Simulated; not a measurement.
# BiCH3O, PBE: a self-consistent calculation at fixed positions

Program: an electronic-structure code (development build), plane waves with its own PAW datasets. The system is an isolated atom, molecule or cluster in a periodic box.

## Input

Lengths are in Å, energies in eV and positions fractional. Keys for the starting density, mixing and convergence are left out.

```yaml
crystal:
  lattice:
    - [11.362197, 0.0, 0.0]
    - [0.0, 11.964728, 0.0]
    - [0.0, 0.0, 12.748041]
  atoms:
    - { symbol: Bi, position: [0.394805682, 0.50862169, 0.561465731] }
    - { symbol: C, position: [0.525409012, 0.467347002, 0.428012938] }
    - { symbol: H, position: [0.605194318, 0.515803783, 0.43657524] }
    - { symbol: H, position: [0.544425255, 0.374923671, 0.430752989] }
    - { symbol: H, position: [0.483308646, 0.483091574, 0.351886214] }
    - { symbol: O, position: [0.463551331, 0.625076329, 0.648113786] }
kpoints:
  mp_grid: { grid: [1, 1, 1], shift: [0.0, 0.0, 0.0] }
magnetization:
  spin_polarized: false
scf:
  occupations: { method: fermi_dirac, width: 0.0127 }
  lower_state_search: "off"
hamiltonian:
  pseudopotentials: { kind: paw }
  xc: pbe
basis:
  ecutwfc: 420
```

## Result

- Free energy: -13259.7887 eV per cell, -2209.9648 eV per atom (its zero depends on the PAW datasets)
- Energy extrapolated to zero smearing: -13259.7887 eV per cell
- Valence electrons: 28
- k-points at the start of the run: 1
- Spin: not polarised

Electrons near each atom are the smooth valence density's integral over a sphere (radii in Å: Bi 1.40, C 1.06, H 0.66, O 0.95). The spheres may overlap, only waves up to 11 Å⁻¹ are summed, and the values aren't ionic charges.

| Atom | Electrons |
|---|---|
| Bi 1 | 12.96 |
| C 2 | 4.34 |
| H 3 | 0.87 |
| H 4 | 0.82 |
| H 5 | 0.86 |
| O 6 | 5.50 |

Long-wave Fourier components of the smooth valence density, as its integral over the cell times exp(-iG·r), in electrons:

| h k l | d, Å | Re | Im |
|---|---|---|---|
| 0 0 1 | 12.748 | -22.6 | 7.05 |
| 0 1 0 | 11.965 | -24.7 | 3.71 |
| 1 0 0 | 11.362 | -23.5 | -8.53 |
| 0 1 1 | 8.724 | 15.8 | -7.44 |
| 0 1 -1 | 8.724 | 24.8 | 3.52 |
| 1 0 1 | 8.482 | 23.4 | 1.47 |
| 1 0 -1 | 8.482 | 14.0 | 12.8 |
| 1 1 0 | 8.239 | 22.2 | 4.46 |
| 1 -1 0 | 8.239 | 18.9 | 11.2 |
| 1 1 1 | 6.920 | -17.8 | 0.14 |
| 1 1 -1 | 6.920 | -17.8 | -10.0 |
| 1 -1 1 | 6.920 | -24.0 | -5.03 |
| 1 -1 -1 | 6.920 | -7.18 | -11.8 |
| 0 0 2 | 6.374 | 10.4 | -9.30 |

This state isn't known to be the ground state.
